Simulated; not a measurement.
# O6B2Sc2, PBE: a self-consistent calculation at fixed positions

Program: an electronic-structure code (development build), plane waves with its own PAW datasets. The cell is strained, with displaced atoms. It was generated, and needn't be a real material.

## Input

Lengths are in Å, energies in eV and positions fractional. Keys for the starting density, mixing and convergence are left out.

```yaml
crystal:
  lattice:
    - [4.70321, -0.070322, -0.027376]
    - [-2.412506, 4.147082, -0.005887]
    - [-2.401238, 1.381583, 5.186989]
  atoms:
    - { symbol: O, position: [0.984429, 0.75996, 0.785938] }
    - { symbol: O, position: [0.232894, 0.43837, 0.760607] }
    - { symbol: O, position: [0.546142, 0.060619, 0.737934] }
    - { symbol: O, position: [0.066342, 0.237607, 0.289898] }
    - { symbol: O, position: [0.749486, 0.522297, 0.273377] }
    - { symbol: O, position: [0.498739, 0.968381, 0.222316] }
    - { symbol: B, position: [0.282071, 0.73001, 0.772364] }
    - { symbol: B, position: [0.799734, 0.312037, 0.214995] }
    - { symbol: Sc, position: [0.035992, 0.982629, 0.039088] }
    - { symbol: Sc, position: [0.532112, 0.511051, 0.530998] }
kpoints:
  mp_grid: { grid: [5, 5, 4], shift: [0.5, 0.5, 0.5] }
magnetization:
  spin_polarized: false
scf:
  occupations: { method: fermi_dirac }
  lower_state_search: "off"
hamiltonian:
  pseudopotentials: { kind: paw }
  xc: pbe
basis:
  ecutwfc: 420
```

## Result

- Free energy: -8001.2435 eV per cell, -800.1243 eV per atom (its zero depends on the PAW datasets)
- Energy extrapolated to zero smearing: -8001.2435 eV per cell
- Valence electrons: 64
- k-points at the start of the run: 50
- Spin: not polarised

Electrons near each atom are the smooth valence density's integral over a sphere (radii in Å: O 0.95, B 1.15, Sc 1.40). The spheres may overlap, only waves up to 11 Å⁻¹ are summed, and the values aren't ionic charges.

| Atom | Electrons |
|---|---|
| O 1 | 5.83 |
| O 2 | 5.95 |
| O 3 | 5.86 |
| O 4 | 5.95 |
| O 5 | 5.94 |
| O 6 | 5.82 |
| B 7 | 4.92 |
| B 8 | 5.24 |
| Sc 9 | 9.95 |
| Sc 10 | 9.91 |

Long-wave Fourier components of the smooth valence density, as the integral over the cell of the density times exp(-iG·r), in electrons:

| h k l | d, Å | Re | Im |
|---|---|---|---|
| 0 0 1 | 5.179 | 0.60 | -0.28 |
| 1 -1 -1 | 4.001 | -1.69 | -1.19 |
| 0 1 0 | 3.983 | -0.08 | -0.71 |
| 1 0 0 | 3.887 | 0.40 | -0.35 |
| 1 -1 0 | 3.642 | 6.36 | -3.14 |
| 0 1 1 | 3.619 | 7.68 | -0.06 |
| 1 0 -1 | 3.599 | 5.11 | -0.81 |
| 1 -1 -2 | 2.839 | 16.8 | -1.63 |
| 0 1 -1 | 2.837 | 17.9 | 4.69 |
| 1 0 1 | 2.776 | 17.3 | -4.95 |
| 0 0 2 | 2.590 | -14.9 | -1.37 |
| 1 0 -2 | 2.479 | -0.49 | -4.72 |
| 1 -1 1 | 2.478 | -1.25 | -2.69 |
| 0 1 2 | 2.467 | 0.02 | -1.29 |

This state isn't known to be the ground state.
